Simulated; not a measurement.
# SbZrCa3, a composed functional: a self-consistent calculation at fixed positions

Program: an electronic-structure code (development build), plane waves with its own PAW datasets. The cell is a known structure type with other elements put in, at an estimated volume. It was generated, and needn't be a real material.

## Input

Lengths are in Å, energies in eV and positions fractional. Keys for the starting density, mixing and convergence are left out.

```yaml
crystal:
  lattice:
    - [4.906019, 0.0, 0.0]
    - [0.0, 4.906019, 0.0]
    - [0.0, 0.0, 4.906019]
  atoms:
    - { symbol: Sb, position: [0.5, 0.5, 0.5] }
    - { symbol: Zr, position: [0.0, 0.0, 0.0] }
    - { symbol: Ca, position: [0.0, 0.5, 0.5] }
    - { symbol: Ca, position: [0.5, 0.0, 0.5] }
    - { symbol: Ca, position: [0.5, 0.5, 0.0] }
kpoints:
  mp_grid: { grid: [4, 4, 4], shift: [0.0, 0.0, 0.0] }
magnetization:
  spin_polarized: false
scf:
  occupations: { method: gaussian, width: 0.0452 }
  lower_state_search: "off"
hamiltonian:
  pseudopotentials: { kind: paw }
  xc:
    exchange: { pbe: { weight: 1.0, kappa: 0.768, mu: 0.1481 } }
    correlation: { pbe: { weight: 1.0, beta: 0.0708 } }
basis:
  ecutwfc: 420
```

## Result

- Free energy: -15937.6142 eV per cell, -3187.5228 eV per atom (its zero depends on the PAW datasets)
- Energy extrapolated to zero smearing: -15937.6082 eV per cell
- Valence electrons: 57
- k-points at the start of the run: 10
- Spin: not polarised

Electrons near each atom are the smooth valence density's integral over a sphere (radii in Å: Sb 1.40, Zr 1.40, Ca 1.40). The spheres may overlap, only waves up to 11 Å⁻¹ are summed, and the values aren't ionic charges.

| Atom | Electrons |
|---|---|
| Sb 1 | 14.02 |
| Zr 2 | 9.88 |
| Ca 3 | 9.01 |
| Ca 4 | 9.01 |
| Ca 5 | 9.01 |

Long-wave Fourier components of the smooth valence density, as its integral over the cell times exp(-iG·r), in electrons:

| h k l | d, Å | Re | Im |
|---|---|---|---|
| 0 0 1 | 4.906 | -11.0 | 0.00 |
| 0 1 0 | 4.906 | -11.0 | 0.00 |
| 1 0 0 | 4.906 | -11.0 | 0.00 |
| 0 1 1 | 3.469 | 10.5 | 0.00 |
| 0 1 -1 | 3.469 | 10.5 | 0.00 |
| 1 0 1 | 3.469 | 10.5 | 0.00 |
| 1 0 -1 | 3.469 | 10.5 | 0.00 |
| 1 1 0 | 3.469 | 10.5 | 0.00 |
| 1 -1 0 | 3.469 | 10.5 | 0.00 |
| 1 1 1 | 2.833 | 13.0 | 0.00 |
| 1 1 -1 | 2.833 | 13.0 | 0.00 |
| 1 -1 1 | 2.833 | 13.0 | 0.00 |
| 1 -1 -1 | 2.833 | 13.0 | 0.00 |
| 0 0 2 | 2.453 | 26.0 | 0.00 |

This state isn't known to be the ground state.
